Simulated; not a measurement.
# BeSe, PBE: a self-consistent calculation at fixed positions

Program: an electronic-structure code (development build), plane waves with its own PAW datasets. The cell is a known structure type with other elements put in, at an estimated volume. It was generated, and needn't be a real material.

## Input

Lengths are in Å, energies in eV and positions fractional. Keys for the starting density, mixing and convergence are left out.

```yaml
crystal:
  lattice:
    - [0.0, 2.521226, 2.521226]
    - [2.521226, 0.0, 2.521226]
    - [2.521226, 2.521226, 0.0]
  atoms:
    - { symbol: Be, position: [0.0, 0.0, 0.0] }
    - { symbol: Se, position: [0.25, 0.25, 0.25] }
kpoints:
  mp_grid: { grid: [6, 6, 6], shift: [0.0, 0.0, 0.0] }
magnetization:
  spin_polarized: false
scf:
  occupations: { method: fermi_dirac }
  lower_state_search: "off"
hamiltonian:
  pseudopotentials: { kind: paw }
  xc: pbe
basis:
  ecutwfc: 420
```

## Result

- Free energy: -5563.3787 eV per cell, -2781.6894 eV per atom (its zero depends on the PAW datasets)
- Energy extrapolated to zero smearing: -5563.3787 eV per cell
- Valence electrons: 18
- k-points at the start of the run: 16
- Spin: not polarised

Electrons near each atom are the smooth valence density's integral over a sphere (radii in Å: Be 1.31, Se 1.40). The spheres may overlap, only waves up to 11 Å⁻¹ are summed, and the values aren't ionic charges.

| Atom | Electrons |
|---|---|
| Be 1 | 2.33 |
| Se 2 | 15.36 |

Long-wave Fourier components of the smooth valence density, as its integral over the cell times exp(-iG·r), in electrons:

| h k l | d, Å | Re | Im |
|---|---|---|---|
| 0 0 1 | 2.911 | 0.54 | -10.7 |
| 0 1 0 | 2.911 | 0.54 | -10.7 |
| 1 0 0 | 2.911 | 0.54 | -10.7 |
| 1 1 1 | 2.911 | 0.54 | 10.7 |
| 0 1 1 | 2.521 | -9.31 | 0.00 |
| 1 0 1 | 2.521 | -9.31 | 0.00 |
| 1 1 0 | 2.521 | -9.31 | 0.00 |
| 0 1 -1 | 1.783 | 6.86 | 0.00 |
| 1 0 -1 | 1.783 | 6.86 | 0.00 |
| 1 1 2 | 1.783 | 6.86 | 0.00 |
| 1 2 1 | 1.783 | 6.86 | 0.00 |
| 1 -1 0 | 1.783 | 6.86 | 0.00 |
| 2 1 1 | 1.783 | 6.86 | 0.00 |
| 0 1 2 | 1.520 | -0.11 | 5.65 |

This state isn't known to be the ground state.
